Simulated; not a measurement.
# GdIn3Ga2Se8, r2SCAN: a self-consistent calculation at fixed positions

Program: an electronic-structure code (development build), plane waves with its own PAW datasets. The cell is a known structure type with other elements put in, at an estimated volume. It was generated, and needn't be a real material.

## Input

Lengths are in Å, energies in eV and positions fractional. Keys for the starting density, mixing and convergence are left out.

```yaml
crystal:
  lattice:
    - [3.934428, 6.81463, 0.0]
    - [-3.934428, 6.81463, 0.0]
    - [0.0, 0.0, 6.336812]
  atoms:
    - { symbol: Gd, position: [0.0, 0.0, 0.5] }
    - { symbol: In, position: [0.5, 0.5, 0.0] }
    - { symbol: In, position: [0.0, 0.5, 0.0] }
    - { symbol: In, position: [0.5, 0.0, 0.0] }
    - { symbol: Ga, position: [0.66667, 0.66666, 0.5976] }
    - { symbol: Ga, position: [0.33333, 0.33334, 0.4024] }
    - { symbol: Se, position: [0.66667, 0.66666, 0.2346] }
    - { symbol: Se, position: [0.33333, 0.33334, 0.7654] }
    - { symbol: Se, position: [0.82064, 0.35872, 0.7614] }
    - { symbol: Se, position: [0.82064, 0.82064, 0.7614] }
    - { symbol: Se, position: [0.35872, 0.82064, 0.7614] }
    - { symbol: Se, position: [0.17936, 0.64128, 0.2386] }
    - { symbol: Se, position: [0.64128, 0.17936, 0.2386] }
    - { symbol: Se, position: [0.17936, 0.17936, 0.2386] }
kpoints:
  mp_grid: { grid: [3, 3, 3], shift: [0.0, 0.0, 0.5] }
magnetization:
  spin_polarized: false
scf:
  occupations: { method: gaussian, width: 0.0148 }
  lower_state_search: standard
hamiltonian:
  pseudopotentials: { kind: paw }
  xc: r2scan
basis:
  ecutwfc: 500
```

## Result

- Free energy: -77590.3563 eV per cell, -5542.1683 eV per atom (its zero depends on the PAW datasets)
- Energy extrapolated to zero smearing: -77590.3556 eV per cell
- Valence electrons: 211
- k-points at the start of the run: 7
- Spin: not polarised

Electrons near each atom are the smooth valence density's integral over a sphere (radii in Å: Gd 1.40, In 1.40, Ga 1.40, Se 1.40). The spheres may overlap, only waves up to 11 Å⁻¹ are summed, and the values aren't ionic charges.

| Atom | Electrons |
|---|---|
| Gd 1 | 15.83 |
| In 2 | 11.52 |
| In 3 | 11.52 |
| In 4 | 11.52 |
| Ga 5 | 12.38 |
| Ga 6 | 12.38 |
| Se 7 | 15.21 |
| Se 8 | 15.21 |
| Se 9 | 15.22 |
| Se 10 | 15.22 |
| Se 11 | 15.22 |
| Se 12 | 15.22 |
| Se 13 | 15.22 |
| Se 14 | 15.22 |

Long-wave Fourier components of the smooth valence density, as its integral over the cell times exp(-iG·r), in electrons:

| h k l | d, Å | Re | Im |
|---|---|---|---|
| 0 1 0 | 6.815 | -15.5 | 0.00 |
| 1 0 0 | 6.815 | -15.5 | 0.00 |
| 1 1 0 | 6.815 | -15.5 | 0.00 |
| 0 0 1 | 6.337 | 7.94 | 0.00 |
| 0 1 1 | 4.641 | -31.1 | 0.00 |
| 0 1 -1 | 4.641 | -0.60 | 0.00 |
| 1 0 1 | 4.641 | -31.1 | 0.00 |
| 1 0 -1 | 4.641 | -0.60 | 0.00 |
| 1 1 1 | 4.641 | -0.60 | 0.00 |
| 1 1 -1 | 4.641 | -31.1 | 0.00 |
| 1 2 0 | 3.934 | 25.4 | 0.00 |
| 1 -1 0 | 3.934 | 25.4 | 0.00 |
| 2 1 0 | 3.934 | 25.4 | 0.00 |
| 0 2 0 | 3.407 | -19.4 | 0.00 |

This state isn't known to be the ground state.
